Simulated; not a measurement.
# P2Ni2Eu, PBE: a self-consistent calculation at fixed positions

Program: an electronic-structure code (development build), plane waves with its own PAW datasets. The cell is strained, with displaced atoms. It was generated, and needn't be a real material.

## Input

Lengths are in Å, energies in eV and positions fractional. Keys for the starting density, mixing and convergence are left out.

```yaml
crystal:
  lattice:
    - [0.033626, 3.950262, 0.03379]
    - [4.167373, 0.033626, 0.057198]
    - [2.031733, 1.95132, -4.912189]
  atoms:
    - { symbol: P, position: [0.382896, 0.376293, 0.245361] }
    - { symbol: P, position: [0.650995, 0.613159, 0.74476] }
    - { symbol: Ni, position: [0.753024, 0.256691, 0.500283] }
    - { symbol: Ni, position: [0.253598, 0.736613, 0.495699] }
    - { symbol: Eu, position: [0.981766, 0.001613, 0.011648] }
kpoints:
  mp_grid: { grid: [5, 5, 4], shift: [0.0, 0.5, 0.0] }
magnetization:
  spin_polarized: false
scf:
  occupations: { method: fermi_dirac }
  lower_state_search: "off"
hamiltonian:
  pseudopotentials: { kind: paw }
  xc: pbe
basis:
  ecutwfc: 420
```

## Result

- Free energy: -21955.2558 eV per cell, -4391.0512 eV per atom (its zero depends on the PAW datasets)
- Energy extrapolated to zero smearing: -21954.8198 eV per cell
- Valence electrons: 63
- k-points at the start of the run: 51
- Spin: not polarised

Electrons near each atom are the smooth valence density's integral over a sphere (radii in Å: P 1.39, Ni 1.38, Eu 1.40). The spheres may overlap, only waves up to 11 Å⁻¹ are summed, and the values aren't ionic charges.

| Atom | Electrons |
|---|---|
| P 1 | 4.71 |
| P 2 | 4.72 |
| Ni 3 | 17.77 |
| Ni 4 | 17.77 |
| Eu 5 | 14.76 |

Long-wave Fourier components of the smooth valence density, as the integral over the cell of the density times exp(-iG·r), in electrons:

| h k l | d, Å | Re | Im |
|---|---|---|---|
| 0 0 1 | 4.956 | -18.9 | -1.39 |
| 0 1 0 | 3.878 | 5.80 | -0.30 |
| 0 1 1 | 3.803 | 10.3 | -1.13 |
| 1 0 0 | 3.690 | 7.85 | 1.67 |
| 1 0 1 | 3.648 | 7.15 | 0.76 |
| 1 1 1 | 2.890 | -14.2 | -0.20 |
| 1 -1 0 | 2.843 | -14.4 | 1.81 |
| 0 1 -1 | 2.624 | 11.4 | 0.54 |
| 1 0 -1 | 2.555 | 10.1 | 1.28 |
| 0 1 2 | 2.555 | 7.44 | -1.22 |
| 1 1 0 | 2.531 | 32.8 | 0.86 |
| 1 0 2 | 2.514 | 10.1 | -0.31 |
| 0 0 2 | 2.478 | 30.1 | -0.68 |
| 1 -1 1 | 2.474 | 32.5 | -0.32 |

This state isn't known to be the ground state. Spin polarisation was switched off, and a magnetic state may lie much lower.
